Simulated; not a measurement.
# Cd2N4Br4, a composed functional: a self-consistent calculation at fixed positions

Program: an electronic-structure code (development build), plane waves with its own PAW datasets. The cell is strained, with displaced atoms. It was generated, and needn't be a real material.

## Input

Lengths are in Å, energies in eV and positions fractional. Keys for the starting density, mixing and convergence are left out.

```yaml
crystal:
  lattice:
    - [4.317738, 4.327861, 0.016398]
    - [4.316068, -4.342033, -4.19027]
    - [-4.321028, 4.315309, -4.167742]
  atoms:
    - { symbol: Cd, position: [0.980696, 0.981789, 0.98229] }
    - { symbol: Cd, position: [0.007598, 0.51758, 0.503075] }
    - { symbol: "N", position: [0.241418, 0.881931, 0.121959] }
    - { symbol: "N", position: [0.243866, 0.366141, 0.61074] }
    - { symbol: "N", position: [0.761265, 0.589418, 0.369569] }
    - { symbol: "N", position: [0.723227, 0.139245, 0.874943] }
    - { symbol: Br, position: [0.24133, 0.336197, 0.108219] }
    - { symbol: Br, position: [0.248287, 0.871871, 0.629284] }
    - { symbol: Br, position: [0.785138, 0.130863, 0.34955] }
    - { symbol: Br, position: [0.783623, 0.660598, 0.889713] }
kpoints:
  mp_grid: { grid: [3, 3, 3], shift: [0.5, 0.0, 0.0] }
magnetization:
  spin_polarized: false
scf:
  occupations: { method: cold, width: 0.0112 }
  lower_state_search: "off"
hamiltonian:
  pseudopotentials: { kind: paw }
  xc: { exchange: slater, correlation: lda }
total_charge: -1
basis:
  ecutwfc: 420
```

## Result

- Free energy: -28480.3166 eV per cell, -2848.0317 eV per atom (its zero depends on the PAW datasets)
- Energy extrapolated to zero smearing: -28480.3169 eV per cell
- Valence electrons: 89
- k-points at the start of the run: 14
- Spin: not polarised

Electrons near each atom are the smooth valence density's integral over a sphere (radii in Å: Cd 1.40, N 1.02, Br 1.40). The spheres may overlap, only waves up to 11 Å⁻¹ are summed, and the values aren't ionic charges.

| Atom | Electrons |
|---|---|
| Cd 1 | 18.81 |
| Cd 2 | 18.94 |
| N 3 | 4.17 |
| N 4 | 4.18 |
| N 5 | 4.28 |
| N 6 | 4.14 |
| Br 7 | 5.86 |
| Br 8 | 5.90 |
| Br 9 | 5.89 |
| Br 10 | 5.97 |

Long-wave Fourier components of the smooth valence density, as its integral over the cell times exp(-iG·r), in electrons:

| h k l | d, Å | Re | Im |
|---|---|---|---|
| 0 1 0 | 6.912 | 1.29 | 2.54 |
| 0 0 1 | 6.888 | 1.39 | 1.55 |
| 0 1 -1 | 6.114 | 39.2 | -1.59 |
| 1 0 0 | 6.113 | 38.1 | 0.97 |
| 1 -1 0 | 4.592 | 0.04 | -2.90 |
| 1 0 -1 | 4.579 | -1.55 | 2.42 |
| 1 1 0 | 4.566 | -1.38 | 5.66 |
| 1 0 1 | 4.565 | 0.50 | 4.51 |
| 1 -1 1 | 4.328 | 34.2 | 0.83 |
| 1 1 -1 | 4.318 | 30.7 | 2.81 |
| 0 1 1 | 4.179 | 29.9 | 2.03 |
| 0 2 -1 | 3.669 | -1.97 | 5.90 |
| 0 1 -2 | 3.659 | -1.57 | 0.86 |
| 1 -1 -1 | 3.459 | 29.2 | -0.51 |

This state isn't known to be the ground state.
